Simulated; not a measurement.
# Ba2CaWO6, r2SCAN with spin-orbit coupling: a self-consistent calculation at fixed positions

Program: an electronic-structure code (development build), plane waves with its own PAW datasets. The cell matches entry 1563079 of the Crystallography Open Database, at 0.986 times its volume per atom.

## Input

Lengths are in Å, energies in eV and positions fractional. Keys for the starting density, mixing and convergence are left out.

```yaml
crystal:
  lattice:
    - [0.0, 5.908988, 0.0]
    - [5.908988, 0.0, 0.0]
    - [2.954494, 2.954494, -4.180648]
  atoms:
    - { symbol: Ba, position: [0.75, 0.25, 0.5] }
    - { symbol: Ba, position: [0.25, 0.75, 0.5] }
    - { symbol: Ca, position: [0.0, 0.0, 0.0] }
    - { symbol: W, position: [0.5, 0.5, 0.0] }
    - { symbol: O, position: [0.2733, 0.2733, 0.4534] }
    - { symbol: O, position: [0.7267, 0.7267, 0.5466] }
    - { symbol: O, position: [0.2793, 0.26188, 0.0] }
    - { symbol: O, position: [0.26188, 0.7207, 0.0] }
    - { symbol: O, position: [0.7207, 0.73812, 0.0] }
    - { symbol: O, position: [0.73812, 0.2793, 0.0] }
kpoints:
  mp_grid: { grid: [4, 4, 4], shift: [0.0, 0.0, 0.0] }
magnetization:
  noncollinear: true
  spin_orbit: true
scf:
  occupations: { method: fermi_dirac, width: 0.0708 }
hamiltonian:
  pseudopotentials: { kind: paw_fr }
  xc: r2scan
basis:
  ecutwfc: 500
```

## Result

- Free energy: -27522.6466 eV per cell, -2752.2647 eV per atom (its zero depends on the PAW datasets)
- Energy extrapolated to zero smearing: -27522.6466 eV per cell
- Valence electrons: 80
- k-points at the start of the run: 64 (the crystal's symmetry wasn't imposed)
- Spin: spinor wavefunctions, with every site's spin moment under 0.01 μB

Electrons near each atom are the smooth valence density's integral over a sphere (radii in Å: Ba 1.40, Ca 1.40, W 1.40, O 0.95). The spheres may overlap, only waves up to 11 Å⁻¹ are summed, and the values aren't ionic charges.

| Atom | Electrons |
|---|---|
| Ba 1 | 7.35 |
| Ba 2 | 7.35 |
| Ca 3 | 8.80 |
| W 4 | 13.61 |
| O 5 | 5.79 |
| O 6 | 5.79 |
| O 7 | 5.78 |
| O 8 | 5.78 |
| O 9 | 5.78 |
| O 10 | 5.78 |

Long-wave Fourier components of the smooth valence density, as the integral over the cell of the density times exp(-iG·r), in electrons:

| h k l | d, Å | Re | Im |
|---|---|---|---|
| 0 1 0 | 4.826 | -7.09 | 0.00 |
| 0 1 1 | 4.826 | -7.09 | 0.00 |
| 1 0 0 | 4.826 | -7.09 | 0.00 |
| 1 0 1 | 4.826 | -7.09 | 0.00 |
| 0 0 1 | 4.181 | 16.7 | 0.00 |
| 1 1 1 | 4.178 | 16.5 | 0.00 |
| 1 -1 0 | 4.178 | 16.5 | 0.00 |
| 1 1 0 | 2.955 | 10.8 | 0.00 |
| 1 1 2 | 2.955 | 10.8 | 0.00 |
| 1 -1 1 | 2.955 | 10.8 | 0.00 |
| 1 -1 -1 | 2.955 | 10.8 | 0.00 |
| 0 2 1 | 2.954 | 10.9 | 0.00 |
| 2 0 1 | 2.954 | 10.9 | 0.00 |
| 0 1 2 | 2.521 | 0.46 | 0.00 |

This state isn't known to be the ground state.
